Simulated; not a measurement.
# CTl, PBE: a self-consistent calculation at fixed positions

Program: an electronic-structure code (development build), plane waves with its own PAW datasets. The system is an isolated atom, molecule or cluster in a periodic box.

## Input

Lengths are in Å, energies in eV and positions fractional. Keys for the starting density, mixing and convergence are left out.

```yaml
crystal:
  lattice:
    - [11.004978, 0.0, 0.0]
    - [0.0, 11.004978, 0.0]
    - [0.0, 0.0, 11.004978]
  atoms:
    - { symbol: C, position: [0.5, 0.5, 0.393061004], spin: 1.0 }
    - { symbol: Tl, position: [0.5, 0.5, 0.606938996] }
kpoints:
  mp_grid: { grid: [1, 1, 1], shift: [0.0, 0.0, 0.0] }
magnetization:
  spin_polarized: true
scf:
  occupations: { method: fermi_dirac }
hamiltonian:
  pseudopotentials: { kind: paw }
  xc: pbe
basis:
  ecutwfc: 420
```

## Result

- Free energy: -11688.2526 eV per cell, -5844.1263 eV per atom (its zero depends on the PAW datasets)
- Energy extrapolated to zero smearing: -11688.2524 eV per cell
- Valence electrons: 17
- k-points at the start of the run: 1
- Spin: collinear
- Total spin moment of the cell: about 3.0 μB

Electrons near each atom are the smooth valence density's integral over a sphere (radii in Å: C 1.06, Tl 1.40). The spheres may overlap, only waves up to 11 Å⁻¹ are summed, and the values aren't ionic charges. The spin moments are the program's own, from other spheres that don't overlap.

| Atom | Electrons | Spin moment, μB |
|---|---|---|
| C 1 | 3.11 | 1.63 |
| Tl 2 | 11.18 | 0.06 |

Long-wave Fourier components of the smooth valence density, as its integral over the cell times exp(-iG·r), in electrons:

| h k l | d, Å | Re | Im |
|---|---|---|---|
| 0 0 1 | 11.005 | -12.6 | 4.92 |
| 0 1 0 | 11.005 | -16.1 | 0.00 |
| 1 0 0 | 11.005 | -16.1 | 0.00 |
| 0 1 1 | 7.782 | 11.9 | -4.71 |
| 0 1 -1 | 7.782 | 11.9 | 4.71 |
| 1 0 1 | 7.782 | 11.9 | -4.71 |
| 1 0 -1 | 7.782 | 11.9 | 4.71 |
| 1 1 0 | 7.782 | 15.3 | 0.00 |
| 1 -1 0 | 7.782 | 15.3 | 0.00 |
| 1 1 1 | 6.354 | -11.4 | 4.51 |
| 1 1 -1 | 6.354 | -11.4 | -4.51 |
| 1 -1 1 | 6.354 | -11.4 | 4.51 |
| 1 -1 -1 | 6.354 | -11.4 | -4.51 |
| 0 0 2 | 5.503 | 3.02 | -6.56 |

This state isn't known to be the ground state.
